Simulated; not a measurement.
# Pb4As2O6Cl4Ge, r2SCAN: a self-consistent calculation at fixed positions

Program: an electronic-structure code (development build), plane waves with its own PAW datasets. The cell is a crystal's, with a point defect. It was generated, and needn't be a real material.

## Input

Lengths are in Å, energies in eV and positions fractional. Keys for the starting density, mixing and convergence are left out.

```yaml
crystal:
  lattice:
    - [6.539173, 0.085036, -0.01082]
    - [0.073295, 5.639732, 0.024372]
    - [-0.12985, 0.039505, 9.491039]
  atoms:
    - { symbol: Pb, position: [0.292262, 0.245757, 0.439037] }
    - { symbol: Pb, position: [0.701782, 0.747765, 0.561147] }
    - { symbol: Pb, position: [0.528612, 0.251347, 0.844625] }
    - { symbol: Pb, position: [0.47337, 0.750102, 0.156474] }
    - { symbol: As, position: [0.770793, 0.253133, 0.313088] }
    - { symbol: As, position: [0.23615, 0.755881, 0.685785] }
    - { symbol: O, position: [0.735429, 0.258583, 0.121297] }
    - { symbol: O, position: [0.25968, 0.749115, 0.878463] }
    - { symbol: O, position: [0.598129, 0.009973, 0.355106] }
    - { symbol: O, position: [0.404425, 0.515793, 0.651486] }
    - { symbol: O, position: [0.397593, 0.993144, 0.647831] }
    - { symbol: O, position: [0.601886, 0.485662, 0.350735] }
    - { symbol: Cl, position: [0.249362, 0.250586, 0.091078] }
    - { symbol: Cl, position: [0.758436, 0.745223, 0.910286] }
    - { symbol: Cl, position: [0.883716, 0.246479, 0.661684] }
    - { symbol: Cl, position: [0.11908, 0.743364, 0.339369] }
    - { symbol: Ge, position: [0.927022, 0.014055, 0.0374] }
kpoints:
  mp_grid: { grid: [3, 3, 2], shift: [0.5, 0.0, 0.0] }
magnetization:
  spin_polarized: false
scf:
  occupations: { method: fermi_dirac }
  lower_state_search: "off"
hamiltonian:
  pseudopotentials: { kind: paw }
  xc: r2scan
basis:
  ecutwfc: 500
```

## Result

- Free energy: -69465.3804 eV per cell, -4086.1988 eV per atom (its zero depends on the PAW datasets)
- Energy extrapolated to zero smearing: -69465.3792 eV per cell
- Valence electrons: 164
- k-points at the start of the run: 10
- Spin: not polarised

Electrons near each atom are the smooth valence density's integral over a sphere (radii in Å: Pb 1.40, As 1.40, O 0.95, Cl 1.28, Ge 1.40). The spheres may overlap, only waves up to 11 Å⁻¹ are summed, and the values aren't ionic charges.

| Atom | Electrons |
|---|---|
| Pb 1 | 11.75 |
| Pb 2 | 11.76 |
| Pb 3 | 11.74 |
| Pb 4 | 11.72 |
| As 5 | 15.11 |
| As 6 | 15.26 |
| O 7 | 5.70 |
| O 8 | 5.61 |
| O 9 | 5.69 |
| O 10 | 5.74 |
| O 11 | 5.74 |
| O 12 | 5.76 |
| Cl 13 | 6.22 |
| Cl 14 | 6.28 |
| Cl 15 | 6.19 |
| Cl 16 | 6.19 |
| Ge 17 | 12.73 |

Long-wave Fourier components of the smooth valence density, as its integral over the cell times exp(-iG·r), in electrons:

| h k l | d, Å | Re | Im |
|---|---|---|---|
| 0 0 1 | 9.491 | -9.10 | -2.97 |
| 1 0 0 | 6.537 | -25.5 | 5.20 |
| 0 1 0 | 5.638 | 11.7 | -1.02 |
| 1 0 -1 | 5.423 | -10.2 | 8.13 |
| 1 0 1 | 5.345 | 28.0 | 2.34 |
| 0 1 1 | 4.866 | -8.67 | -2.91 |
| 0 1 -1 | 4.829 | 29.4 | 0.85 |
| 0 0 2 | 4.745 | -5.64 | -5.22 |
| 1 1 0 | 4.326 | 26.8 | 2.08 |
| 1 -1 0 | 4.215 | -6.88 | 4.68 |
| 1 1 -1 | 3.941 | 22.5 | 6.60 |
| 1 1 1 | 3.931 | 7.74 | 3.34 |
| 1 -1 -1 | 3.876 | -5.57 | 6.80 |
| 1 0 -2 | 3.869 | 20.4 | 7.83 |

This state isn't known to be the ground state.
